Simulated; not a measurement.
# Ta2O5, PBE: a self-consistent calculation at fixed positions

Program: an electronic-structure code (development build), plane waves with its own PAW datasets. The cell is strained, with displaced atoms. It was generated, and needn't be a real material.

## Input

Lengths are in Å, energies in eV and positions fractional. Keys for the starting density, mixing and convergence are left out.

```yaml
crystal:
  lattice:
    - [2.48166154, 2.32619971, -0.06379183]
    - [2.58520169, -2.44133197, 0.00757943]
    - [1.83264061, 0.04417244, -5.48135715]
  atoms:
    - { symbol: Ta, position: [0.25260971, 0.21581594, 0.70895555] }
    - { symbol: Ta, position: [0.76742817, 0.80782417, 0.25975038] }
    - { symbol: O, position: [0.3510185, 0.02925241, 0.11099471] }
    - { symbol: O, position: [0.99054212, 0.6636457, 0.9214595] }
    - { symbol: O, position: [0.80010123, 0.43503454, 0.66395268] }
    - { symbol: O, position: [0.62787488, 0.22253063, 0.32271118] }
    - { symbol: O, position: [0.18497867, 0.80453654, 0.48152973] }
kpoints:
  mp_grid: { grid: [6, 5, 4], shift: [0.5, 0.0, 0.5] }
magnetization:
  spin_polarized: false
scf:
  occupations: { method: gaussian, width: 0.1162 }
  lower_state_search: "off"
hamiltonian:
  pseudopotentials: { kind: paw }
  xc: pbe
basis:
  ecutwfc: 420
```

## Result

- Free energy: -22698.5412 eV per cell, -3242.6487 eV per atom (its zero depends on the PAW datasets)
- Energy extrapolated to zero smearing: -22698.5412 eV per cell
- Valence electrons: 56
- k-points at the start of the run: 60
- Spin: not polarised

Electrons near each atom are the smooth valence density's integral over a sphere (radii in Å: Ta 1.40, O 0.95). The spheres may overlap, only waves up to 11 Å⁻¹ are summed, and the values aren't ionic charges.

| Atom | Electrons |
|---|---|
| Ta 1 | 11.87 |
| Ta 2 | 12.94 |
| O 3 | 5.86 |
| O 4 | 5.74 |
| O 5 | 6.01 |
| O 6 | 6.18 |
| O 7 | 5.89 |

Long-wave Fourier components of the smooth valence density, as its integral over the cell times exp(-iG·r), in electrons:

| h k l | d, Å | Re | Im |
|---|---|---|---|
| 0 0 1 | 5.459 | -4.74 | -2.15 |
| 0 1 0 | 3.466 | 4.55 | 0.89 |
| 1 0 0 | 3.290 | 2.62 | -0.02 |
| 0 1 1 | 3.261 | 9.82 | -6.92 |
| 1 0 1 | 3.188 | 10.4 | 6.23 |
| 0 0 2 | 2.729 | -8.10 | -2.16 |
| 0 1 -1 | 2.677 | -5.58 | 11.1 |
| 1 0 -1 | 2.553 | -6.45 | -7.02 |
| 1 1 1 | 2.515 | -1.54 | -0.36 |
| 1 0 2 | 2.415 | -0.80 | -5.29 |
| 0 1 2 | 2.411 | -6.15 | 6.20 |
| 1 1 0 | 2.391 | -7.37 | 1.31 |
| 1 -1 0 | 2.381 | -2.50 | -14.1 |
| 1 -1 1 | 2.208 | 2.81 | 0.58 |

This state isn't known to be the ground state.
